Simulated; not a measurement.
# Ca5S5, a composed functional: a self-consistent calculation at fixed positions

Program: an electronic-structure code (development build), plane waves with its own PAW datasets. The cell is a slab in vacuum. It was generated, and needn't be a real material.

## Input

Lengths are in Å, energies in eV and positions fractional. Keys for the starting density, mixing and convergence are left out.

```yaml
crystal:
  lattice:
    - [3.93759, 0.0, 0.0]
    - [2.055336, 3.545597, 0.0]
    - [0.0, 0.0, 26.285432]
  atoms:
    - { symbol: Ca, position: [0.132841, 0.036463, 0.02923] }
    - { symbol: Ca, position: [0.529197, 0.315183, 0.156739] }
    - { symbol: Ca, position: [0.753301, 0.74606, 0.279397] }
    - { symbol: Ca, position: [0.183111, 0.088481, 0.40654] }
    - { symbol: Ca, position: [0.66732, 0.319529, 0.533851] }
    - { symbol: S, position: [0.790862, 0.793957, 0.101966] }
    - { symbol: S, position: [0.187663, 0.022817, 0.223332] }
    - { symbol: S, position: [0.467703, 0.423458, 0.340214] }
    - { symbol: S, position: [0.86153, 0.673794, 0.463797] }
    - { symbol: S, position: [0.166943, 0.115373, 0.583831] }
kpoints:
  mp_grid: { grid: [5, 5, 1], shift: [0.0, 0.0, 0.0] }
magnetization:
  spin_polarized: false
scf:
  occupations: { method: fermi_dirac }
  lower_state_search: "off"
hamiltonian:
  pseudopotentials: { kind: paw }
  xc: { exchange: { pbe: 0.52, rpw86: 0.48 }, correlation: vwn5 }
basis:
  ecutwfc: 420
```

## Result

- Free energy: -13882.1216 eV per cell, -1388.2122 eV per atom (its zero depends on the PAW datasets)
- Energy extrapolated to zero smearing: -13882.0020 eV per cell
- Valence electrons: 80
- k-points at the start of the run: 13
- Spin: not polarised

Electrons near each atom are the smooth valence density's integral over a sphere (radii in Å: Ca 1.40, S 1.32). The spheres may overlap, only waves up to 11 Å⁻¹ are summed, and the values aren't ionic charges.

| Atom | Electrons |
|---|---|
| Ca 1 | 8.35 |
| Ca 2 | 8.62 |
| Ca 3 | 8.61 |
| Ca 4 | 8.51 |
| Ca 5 | 8.82 |
| S 6 | 5.50 |
| S 7 | 5.52 |
| S 8 | 5.46 |
| S 9 | 5.45 |
| S 10 | 5.34 |

Long-wave Fourier components of the smooth valence density, as its integral over the cell times exp(-iG·r), in electrons:

| h k l | d, Å | Re | Im |
|---|---|---|---|
| 0 0 1 | 26.285 | -13.0 | -35.9 |
| 0 0 2 | 13.143 | 10.3 | -8.64 |
| 0 0 3 | 8.762 | -5.31 | -1.23 |
| 0 0 4 | 6.571 | 3.14 | -9.56 |
| 0 0 5 | 5.257 | 3.37 | 1.57 |
| 0 0 6 | 4.381 | -2.58 | -4.67 |
| 0 0 7 | 3.755 | 13.0 | 0.72 |
| 0 1 0 | 3.546 | 8.39 | -7.98 |
| 0 1 1 | 3.514 | 7.66 | 2.90 |
| 0 1 -1 | 3.514 | 2.69 | 7.29 |
| 1 1 0 | 3.478 | 2.22 | -7.85 |
| 1 1 1 | 3.448 | 1.93 | 7.65 |
| 1 1 -1 | 3.448 | -0.32 | 0.44 |
| 0 1 2 | 3.423 | -1.70 | -9.27 |

This state isn't known to be the ground state.
